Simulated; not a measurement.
# Ca2H2Br2SiF2, r2SCAN: a self-consistent calculation at fixed positions

Program: an electronic-structure code (development build), plane waves with its own PAW datasets. The cell is a stack of two films. It was generated, and needn't be a real material.

## Input

Lengths are in Å, energies in eV and positions fractional. Keys for the starting density, mixing and convergence are left out.

```yaml
crystal:
  lattice:
    - [3.607938, 0.007927, -0.051201]
    - [-0.007927, -3.669739, -0.08482]
    - [-0.154513, 0.255968, 11.013438]
  atoms:
    - { symbol: Ca, position: [0.882044, 0.629676, 0.462427] }
    - { symbol: Ca, position: [0.261573, 0.043276, 0.249837] }
    - { symbol: H, position: [0.353207, 0.636305, 0.351099] }
    - { symbol: H, position: [0.897365, 0.164123, 0.348164] }
    - { symbol: Br, position: [0.808517, 0.561322, 0.113549] }
    - { symbol: Br, position: [0.371068, 0.123472, 0.599378] }
    - { symbol: Si, position: [0.687907, 0.027168, 0.925839] }
    - { symbol: F, position: [0.226553, 0.028401, 0.795629] }
    - { symbol: F, position: [0.567698, 0.498628, 0.830368] }
kpoints:
  mp_grid: { grid: [5, 5, 2], shift: [0.5, 0.0, 0.0] }
magnetization:
  spin_polarized: false
scf:
  occupations: { method: fermi_dirac }
  lower_state_search: "off"
hamiltonian:
  pseudopotentials: { kind: paw }
  xc: r2scan
basis:
  ecutwfc: 500
```

## Result

- Free energy: -11523.6766 eV per cell, -1280.4085 eV per atom (its zero depends on the PAW datasets)
- Energy extrapolated to zero smearing: -11523.6761 eV per cell
- Valence electrons: 54
- k-points at the start of the run: 26
- Spin: not polarised

Electrons near each atom are the smooth valence density's integral over a sphere (radii in Å: Ca 1.40, H 0.66, Br 1.40, Si 1.40, F 0.96). The spheres may overlap, only waves up to 11 Å⁻¹ are summed, and the values aren't ionic charges.

| Atom | Electrons |
|---|---|
| Ca 1 | 8.53 |
| Ca 2 | 8.71 |
| H 3 | 0.74 |
| H 4 | 0.76 |
| Br 5 | 6.25 |
| Br 6 | 6.17 |
| Si 7 | 2.75 |
| F 8 | 6.66 |
| F 9 | 6.67 |

Long-wave Fourier components of the smooth valence density, as its integral over the cell times exp(-iG·r), in electrons:

| h k l | d, Å | Re | Im |
|---|---|---|---|
| 0 0 1 | 11.001 | -2.27 | 0.69 |
| 0 0 2 | 5.501 | -6.52 | 6.20 |
| 0 0 3 | 3.667 | -14.4 | -0.60 |
| 0 1 0 | 3.667 | 2.17 | 0.26 |
| 1 0 0 | 3.607 | -1.82 | -3.60 |
| 0 1 -1 | 3.528 | -3.34 | -1.45 |
| 1 0 -1 | 3.457 | -5.60 | 8.44 |
| 0 1 1 | 3.431 | 2.27 | -2.17 |
| 1 0 1 | 3.399 | -2.98 | -5.72 |
| 0 1 -2 | 3.119 | -7.62 | 7.72 |
| 1 0 -2 | 3.056 | 5.65 | 13.9 |
| 0 1 2 | 2.988 | -11.3 | 3.10 |
| 1 0 2 | 2.978 | 4.75 | 11.4 |
| 0 0 4 | 2.750 | 2.72 | -7.62 |

This state isn't known to be the ground state.
